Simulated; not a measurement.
# Rb2Cl6Mn, r2SCAN: a self-consistent calculation at fixed positions

Program: an electronic-structure code (development build), plane waves with its own PAW datasets. The cell is a slab in vacuum. It was generated, and needn't be a real material.

## Input

Lengths are in Å, energies in eV and positions fractional. Keys for the starting density, mixing and convergence are left out.

```yaml
crystal:
  lattice:
    - [6.772963, 0.0, 0.0]
    - [3.455836, -6.235742, 0.0]
    - [0.0, 0.0, 14.681089]
  atoms:
    - { symbol: Rb, position: [0.468807, 0.512469, 0.279838] }
    - { symbol: Rb, position: [0.877489, 0.813068, 0.100342] }
    - { symbol: Cl, position: [0.956946, 0.522972, 0.27697] }
    - { symbol: Cl, position: [0.298683, 0.356176, 0.104997] }
    - { symbol: Cl, position: [0.306189, 0.88966, 0.10227] }
    - { symbol: Cl, position: [0.007889, 0.9981, 0.290735] }
    - { symbol: Cl, position: [0.448606, 0.062347, 0.27955] }
    - { symbol: Cl, position: [0.820977, 0.349219, 0.112225] }
    - { symbol: Mn, position: [0.149271, 0.191772, 0.199608] }
kpoints:
  mp_grid: { grid: [3, 3, 1], shift: [0.5, 0.0, 0.0] }
magnetization:
  spin_polarized: true
scf:
  occupations: { method: fermi_dirac }
hamiltonian:
  pseudopotentials: { kind: paw }
  xc: r2scan
basis:
  ecutwfc: 500
```

## Result

- Free energy: -16975.7384 eV per cell, -1886.1932 eV per atom (its zero depends on the PAW datasets)
- Energy extrapolated to zero smearing: -16975.7368 eV per cell
- Valence electrons: 75
- k-points at the start of the run: 5
- Spin: collinear
- Total spin moment of the cell: about 3.0 μB

Electrons near each atom are the smooth valence density's integral over a sphere (radii in Å: Rb 1.40, Cl 1.28, Mn 1.40). The spheres may overlap, only waves up to 11 Å⁻¹ are summed, and the values aren't ionic charges. The spin moments are the program's own, from other spheres that don't overlap.

| Atom | Electrons | Spin moment, μB |
|---|---|---|
| Rb 1 | 7.46 | 0.00 |
| Rb 2 | 7.46 | 0.00 |
| Cl 3 | 6.21 | -0.04 |
| Cl 4 | 6.21 | -0.05 |
| Cl 5 | 6.20 | -0.05 |
| Cl 6 | 6.18 | -0.05 |
| Cl 7 | 6.29 | 0.03 |
| Cl 8 | 6.22 | -0.03 |
| Mn 9 | 14.51 | 2.90 |

Long-wave Fourier components of the smooth valence density, as the integral over the cell of the density times exp(-iG·r), in electrons:

| h k l | d, Å | Re | Im |
|---|---|---|---|
| 0 0 1 | 14.681 | 21.8 | -60.2 |
| 0 0 2 | 7.340 | -28.8 | -23.6 |
| 0 1 0 | 6.236 | 3.44 | -12.5 |
| 1 1 0 | 5.980 | -7.11 | -10.3 |
| 1 0 0 | 5.924 | 10.8 | -13.6 |
| 0 1 1 | 5.739 | -10.8 | -5.60 |
| 0 1 -1 | 5.739 | 13.7 | -0.04 |
| 1 1 1 | 5.538 | -13.7 | 3.41 |
| 1 1 -1 | 5.538 | 6.25 | -9.06 |
| 1 0 1 | 5.494 | -7.20 | -12.5 |
| 1 0 -1 | 5.494 | 17.2 | 4.93 |
| 0 0 3 | 4.894 | -6.45 | 5.15 |
| 0 1 2 | 4.752 | -7.49 | 8.72 |
| 0 1 -2 | 4.752 | 4.70 | 13.1 |

This state isn't known to be the ground state.
